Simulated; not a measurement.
# Se4CrNbTi, r2SCAN: a self-consistent calculation at fixed positions

Program: an electronic-structure code (development build), plane waves with its own PAW datasets. The cell is a crystal's, with a point defect. It was generated, and needn't be a real material.

## Input

Lengths are in Å, energies in eV and positions fractional. Keys for the starting density, mixing and convergence are left out.

```yaml
crystal:
  lattice:
    - [0.004767, 3.437439, -0.00377]
    - [3.914432, -1.719228, 5.450389]
    - [2.991979, 0.010115, -5.444988]
  atoms:
    - { symbol: Se, position: [0.621242, 0.262795, 0.97897] }
    - { symbol: Se, position: [0.352789, 0.727094, 0.024068] }
    - { symbol: Cr, position: [0.006478, 0.988688, 0.997158] }
    - { symbol: Se, position: [0.898981, 0.797601, 0.555128] }
    - { symbol: Se, position: [0.092045, 0.203513, 0.448282] }
    - { symbol: Nb, position: [0.260988, 0.518896, 0.318905] }
    - { symbol: Ti, position: [0.738793, 0.489942, 0.67703] }
kpoints:
  mp_grid: { grid: [5, 3, 3], shift: [0.0, 0.5, 0.0] }
magnetization:
  spin_polarized: false
scf:
  occupations: { method: gaussian, width: 0.0212 }
  lower_state_search: "off"
hamiltonian:
  pseudopotentials: { kind: paw }
  xc: r2scan
basis:
  ecutwfc: 500
```

## Result

- Free energy: -32368.6781 eV per cell, -4624.0969 eV per atom (its zero depends on the PAW datasets)
- Energy extrapolated to zero smearing: -32368.6777 eV per cell
- Valence electrons: 103
- k-points at the start of the run: 23
- Spin: not polarised

Electrons near each atom are the smooth valence density's integral over a sphere (radii in Å: Se 1.40, Cr 1.40, Nb 1.40, Ti 1.40). The spheres may overlap, only waves up to 11 Å⁻¹ are summed, and the values aren't ionic charges.

| Atom | Electrons |
|---|---|
| Se 1 | 15.20 |
| Se 2 | 15.24 |
| Cr 3 | 13.43 |
| Se 4 | 15.37 |
| Se 5 | 15.26 |
| Nb 6 | 11.52 |
| Ti 7 | 11.08 |

Long-wave Fourier components of the smooth valence density, as its integral over the cell times exp(-iG·r), in electrons:

| h k l | d, Å | Re | Im |
|---|---|---|---|
| 0 1 0 | 6.057 | -3.47 | 1.37 |
| 0 0 1 | 5.608 | 4.53 | -0.23 |
| 0 1 -1 | 5.447 | 13.4 | -0.24 |
| 0 1 1 | 3.442 | 5.03 | 0.77 |
| 0 2 -1 | 3.331 | 6.64 | -0.26 |
| 1 0 0 | 3.308 | 12.5 | -0.82 |
| 1 -1 0 | 3.306 | 12.2 | -1.65 |
| 0 1 -2 | 3.104 | 2.71 | -1.12 |
| 0 2 0 | 3.028 | -16.4 | -0.59 |
| 1 -1 1 | 3.011 | -1.70 | -0.89 |
| 1 0 -1 | 3.003 | -2.40 | -2.52 |
| 0 0 2 | 2.804 | 37.0 | -1.11 |
| 0 2 -2 | 2.723 | -38.8 | 0.41 |
| 1 0 1 | 2.717 | -37.3 | -2.15 |

This state isn't known to be the ground state.
